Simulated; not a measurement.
# La2Se4W2O2, PBE: a self-consistent calculation at fixed positions

Program: an electronic-structure code (development build), plane waves with its own PAW datasets. The cell is a known structure type with other elements put in, at an estimated volume. It was generated, and needn't be a real material.

## Input

Lengths are in Å, energies in eV and positions fractional. Keys for the starting density, mixing and convergence are left out.

```yaml
crystal:
  lattice:
    - [0.0, 3.901925, 0.0]
    - [5.880402, -1.950962, 0.0]
    - [0.028348, 0.0, -8.471476]
  atoms:
    - { symbol: La, position: [0.23032, 0.46064, 0.80207] }
    - { symbol: La, position: [0.76968, 0.53936, 0.19793] }
    - { symbol: Se, position: [0.95307, 0.90614, 0.80056] }
    - { symbol: Se, position: [0.04693, 0.09386, 0.19944] }
    - { symbol: Se, position: [0.64068, 0.28136, 0.53517] }
    - { symbol: Se, position: [0.35932, 0.71864, 0.46483] }
    - { symbol: W, position: [0.5, 0.0, 0.0] }
    - { symbol: W, position: [0.0, 0.0, 0.5] }
    - { symbol: O, position: [0.6629, 0.3258, 0.9418] }
    - { symbol: O, position: [0.3371, 0.6742, 0.0582] }
kpoints:
  mp_grid: { grid: [5, 3, 2], shift: [0.0, 0.5, 0.5] }
magnetization:
  spin_polarized: false
scf:
  occupations: { method: methfessel_paxton, width: 0.0986 }
  lower_state_search: "off"
hamiltonian:
  pseudopotentials: { kind: paw }
  xc: pbe
basis:
  ecutwfc: 420
```

## Result

- Free energy: -56289.9440 eV per cell, -5628.9944 eV per atom (its zero depends on the PAW datasets)
- Energy extrapolated to zero smearing: -56289.9435 eV per cell
- Valence electrons: 126
- k-points at the start of the run: 15
- Spin: not polarised

Electrons near each atom are the smooth valence density's integral over a sphere (radii in Å: La 1.40, Se 1.40, W 1.40, O 0.95). The spheres may overlap, only waves up to 11 Å⁻¹ are summed, and the values aren't ionic charges.

| Atom | Electrons |
|---|---|
| La 1 | 8.23 |
| La 2 | 8.23 |
| Se 3 | 15.23 |
| Se 4 | 15.23 |
| Se 5 | 15.20 |
| Se 6 | 15.20 |
| W 7 | 12.64 |
| W 8 | 12.42 |
| O 9 | 5.75 |
| O 10 | 5.75 |

Long-wave Fourier components of the smooth valence density, as its integral over the cell times exp(-iG·r), in electrons:

| h k l | d, Å | Re | Im |
|---|---|---|---|
| 0 0 1 | 8.472 | -3.29 | 0.00 |
| 0 1 0 | 5.880 | 20.6 | 0.00 |
| 0 1 1 | 4.838 | 1.43 | 0.00 |
| 0 1 -1 | 4.823 | 5.00 | 0.00 |
| 0 0 2 | 4.236 | 20.1 | 0.00 |
| 1 -1 0 | 3.703 | 4.10 | 0.00 |
| 1 0 0 | 3.703 | 4.10 | 0.00 |
| 0 1 2 | 3.442 | -9.59 | 0.00 |
| 0 1 -2 | 3.432 | 11.6 | 0.00 |
| 1 0 1 | 3.395 | -3.57 | 0.00 |
| 1 -1 -1 | 3.395 | -3.57 | 0.00 |
| 1 -1 1 | 3.392 | 5.00 | 0.00 |
| 1 0 -1 | 3.392 | 5.00 | 0.00 |
| 0 2 0 | 2.940 | 4.47 | 0.00 |

This state isn't known to be the ground state.
